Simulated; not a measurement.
# Zn2Br4, PBE: a self-consistent calculation at fixed positions

Program: an electronic-structure code (development build), plane waves with its own PAW datasets. The cell is strained, with displaced atoms. It was generated, and needn't be a real material.

## Input

Lengths are in Å, energies in eV and positions fractional. Keys for the starting density, mixing and convergence are left out.

```yaml
crystal:
  lattice:
    - [5.936308, 3.427734, 0.004793]
    - [-1.977341, 3.425259, 0.011488]
    - [-0.006046, -2.265867, 6.243409]
  atoms:
    - { symbol: Zn, position: [0.995416, 0.955122, 0.953022] }
    - { symbol: Zn, position: [0.500253, 0.575336, 0.061902] }
    - { symbol: Br, position: [0.10395, 0.321885, 0.74192] }
    - { symbol: Br, position: [0.652809, 0.865576, 0.765186] }
    - { symbol: Br, position: [0.378871, 0.148306, 0.272143] }
    - { symbol: Br, position: [0.84553, 0.64744, 0.24056] }
kpoints:
  mp_grid: { grid: [3, 5, 3], shift: [0.0, 0.0, 0.0] }
magnetization:
  spin_polarized: false
scf:
  occupations: { method: fermi_dirac }
  lower_state_search: "off"
hamiltonian:
  pseudopotentials: { kind: paw }
  xc: pbe
basis:
  ecutwfc: 420
```

## Result

- Free energy: -17775.0204 eV per cell, -2962.5034 eV per atom (its zero depends on the PAW datasets)
- Energy extrapolated to zero smearing: -17775.0204 eV per cell
- Valence electrons: 52
- k-points at the start of the run: 23
- Spin: not polarised

Electrons near each atom are the smooth valence density's integral over a sphere (radii in Å: Zn 1.40, Br 1.40). The spheres may overlap, only waves up to 11 Å⁻¹ are summed, and the values aren't ionic charges.

| Atom | Electrons |
|---|---|
| Zn 1 | 10.97 |
| Zn 2 | 10.93 |
| Br 3 | 6.06 |
| Br 4 | 6.06 |
| Br 5 | 6.03 |
| Br 6 | 6.07 |

Long-wave Fourier components of the smooth valence density, as its integral over the cell times exp(-iG·r), in electrons:

| h k l | d, Å | Re | Im |
|---|---|---|---|
| 1 0 0 | 6.745 | 0.36 | 2.51 |
| 0 0 1 | 6.250 | 20.0 | -0.90 |
| 1 0 -1 | 5.056 | 0.95 | -7.13 |
| 1 0 1 | 4.224 | 0.10 | 9.54 |
| 0 1 0 | 3.777 | 1.57 | 6.18 |
| 0 1 -1 | 3.764 | -0.73 | 0.83 |
| 2 0 0 | 3.372 | 16.2 | 0.56 |
| 1 -1 0 | 3.372 | 19.4 | 1.85 |
| 1 1 -1 | 3.367 | 16.1 | -0.91 |
| 1 1 0 | 3.224 | 3.38 | -2.02 |
| 2 0 -1 | 3.218 | 3.86 | 0.07 |
| 1 -1 1 | 3.213 | 4.88 | 1.47 |
| 0 0 2 | 3.125 | 1.12 | -0.49 |
| 1 0 -2 | 3.051 | 0.68 | -10.2 |

This state isn't known to be the ground state.
